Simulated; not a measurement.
# Y2C2I2, PBE: a self-consistent calculation at fixed positions

Program: an electronic-structure code (development build), plane waves with its own PAW datasets. The cell is strained, with displaced atoms. It was generated, and needn't be a real material.

## Input

Lengths are in Å, energies in eV and positions fractional. Keys for the starting density, mixing and convergence are left out.

```yaml
crystal:
  lattice:
    - [-0.031364, 3.869712, 0.002747]
    - [3.611534, -1.963956, 0.02787]
    - [0.457856, -0.011779, -10.365485]
  atoms:
    - { symbol: "Y", position: [0.130075, 0.278703, 0.859275] }
    - { symbol: "Y", position: [0.847944, 0.689504, 0.141479] }
    - { symbol: C, position: [0.433585, 0.867439, 0.960652] }
    - { symbol: C, position: [0.568599, 0.139108, 0.034542] }
    - { symbol: I, position: [0.150595, 0.339894, 0.326795] }
    - { symbol: I, position: [0.79981, 0.654688, 0.671541] }
kpoints:
  mp_grid: { grid: [5, 5, 2], shift: [0.0, 0.0, 0.5] }
magnetization:
  spin_polarized: false
scf:
  occupations: { method: gaussian, width: 0.0144 }
  lower_state_search: "off"
hamiltonian:
  pseudopotentials: { kind: paw }
  xc: pbe
basis:
  ecutwfc: 420
```

## Result

- Free energy: -23229.9285 eV per cell, -3871.6547 eV per atom (its zero depends on the PAW datasets)
- Energy extrapolated to zero smearing: -23229.9281 eV per cell
- Valence electrons: 64
- k-points at the start of the run: 25
- Spin: not polarised

Electrons near each atom are the smooth valence density's integral over a sphere (radii in Å: Y 1.40, C 1.06, I 1.40). The spheres may overlap, only waves up to 11 Å⁻¹ are summed, and the values aren't ionic charges.

| Atom | Electrons |
|---|---|
| Y 1 | 8.94 |
| Y 2 | 8.97 |
| C 3 | 4.33 |
| C 4 | 4.34 |
| I 5 | 15.20 |
| I 6 | 15.19 |

Long-wave Fourier components of the smooth valence density, as its integral over the cell times exp(-iG·r), in electrons:

| h k l | d, Å | Re | Im |
|---|---|---|---|
| 0 0 1 | 10.369 | 5.16 | 0.01 |
| 0 0 2 | 5.184 | -12.9 | 0.03 |
| 0 1 0 | 3.593 | -12.7 | -0.64 |
| 0 0 3 | 3.456 | 15.9 | 0.62 |
| 0 1 1 | 3.434 | -1.76 | 0.41 |
| 1 -1 0 | 3.430 | 13.0 | 1.26 |
| 1 0 0 | 3.384 | 12.6 | 2.13 |
| 0 1 -1 | 3.358 | 15.6 | -1.02 |
| 1 -1 -1 | 3.275 | -14.1 | -3.23 |
| 1 -1 1 | 3.239 | 3.14 | 1.63 |
| 1 0 1 | 3.232 | -13.9 | -2.73 |
| 1 0 -1 | 3.203 | 4.89 | 1.82 |
| 0 1 2 | 3.004 | 31.5 | 1.56 |
| 0 1 -2 | 2.905 | -12.1 | -1.22 |

This state isn't known to be the ground state.
